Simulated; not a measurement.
# Si2Zr2Te2Ge, PBE with spin-orbit coupling: a self-consistent calculation at fixed positions

Program: an electronic-structure code (development build), plane waves with its own PAW datasets. The cell is a crystal's, with a point defect. It was generated, and needn't be a real material.

## Input

Lengths are in Å, energies in eV and positions fractional. Keys for the starting density, mixing and convergence are left out.

```yaml
crystal:
  lattice:
    - [3.906916, 0.012374, 0.02577]
    - [0.012374, 3.897833, -0.017716]
    - [0.066302, -0.045581, 10.261841]
  atoms:
    - { symbol: Si, position: [0.024307, 0.996787, 0.005746] }
    - { symbol: Si, position: [0.492629, 0.490131, 0.001514] }
    - { symbol: Zr, position: [0.983507, 0.504525, 0.227994] }
    - { symbol: Zr, position: [0.495063, 0.020472, 0.772899] }
    - { symbol: Te, position: [0.993204, 0.505769, 0.636798] }
    - { symbol: Te, position: [0.489804, 0.007853, 0.363459] }
    - { symbol: Ge, position: [0.934347, 0.528563, 0.877917] }
kpoints:
  mp_grid: { grid: [5, 5, 2], shift: [0.5, 0.5, 0.5] }
magnetization:
  noncollinear: true
  spin_orbit: true
scf:
  occupations: { method: gaussian, width: 0.2919 }
hamiltonian:
  pseudopotentials: { kind: paw_fr }
  xc: pbe
basis:
  ecutwfc: 420
```

## Result

- Free energy: -27901.9047 eV per cell, -3985.9864 eV per atom (its zero depends on the PAW datasets)
- Energy extrapolated to zero smearing: -27901.8104 eV per cell
- Valence electrons: 78
- k-points at the start of the run: 25
- Spin: spinor wavefunctions, with every site's spin moment under 0.01 μB

Electrons near each atom are the smooth valence density's integral over a sphere (radii in Å: Si 1.40, Zr 1.40, Te 1.40, Ge 1.40). The spheres may overlap, only waves up to 11 Å⁻¹ are summed, and the values aren't ionic charges.

| Atom | Electrons |
|---|---|
| Si 1 | 3.51 |
| Si 2 | 3.63 |
| Zr 3 | 9.84 |
| Zr 4 | 10.01 |
| Te 5 | 14.22 |
| Te 6 | 14.13 |
| Ge 7 | 13.79 |

Long-wave Fourier components of the smooth valence density, as its integral over the cell times exp(-iG·r), in electrons:

| h k l | d, Å | Re | Im |
|---|---|---|---|
| 0 0 1 | 10.261 | 0.21 | 9.13 |
| 0 0 2 | 5.130 | -15.5 | 12.0 |
| 1 0 0 | 3.907 | 9.92 | 4.37 |
| 0 1 0 | 3.898 | -10.8 | 0.96 |
| 1 0 1 | 3.667 | 4.10 | 12.1 |
| 0 1 -1 | 3.655 | -6.68 | 11.1 |
| 1 0 -1 | 3.635 | 9.93 | -6.16 |
| 0 1 1 | 3.633 | -8.48 | -8.47 |
| 0 0 3 | 3.420 | 7.96 | 7.56 |
| 1 0 2 | 3.128 | -2.40 | -14.2 |
| 0 1 -2 | 3.117 | 0.35 | -12.2 |
| 0 1 2 | 3.090 | -0.97 | 13.4 |
| 1 0 -2 | 3.089 | 3.05 | 13.1 |
| 1 1 0 | 2.768 | -35.3 | -2.21 |

This state isn't known to be the ground state.
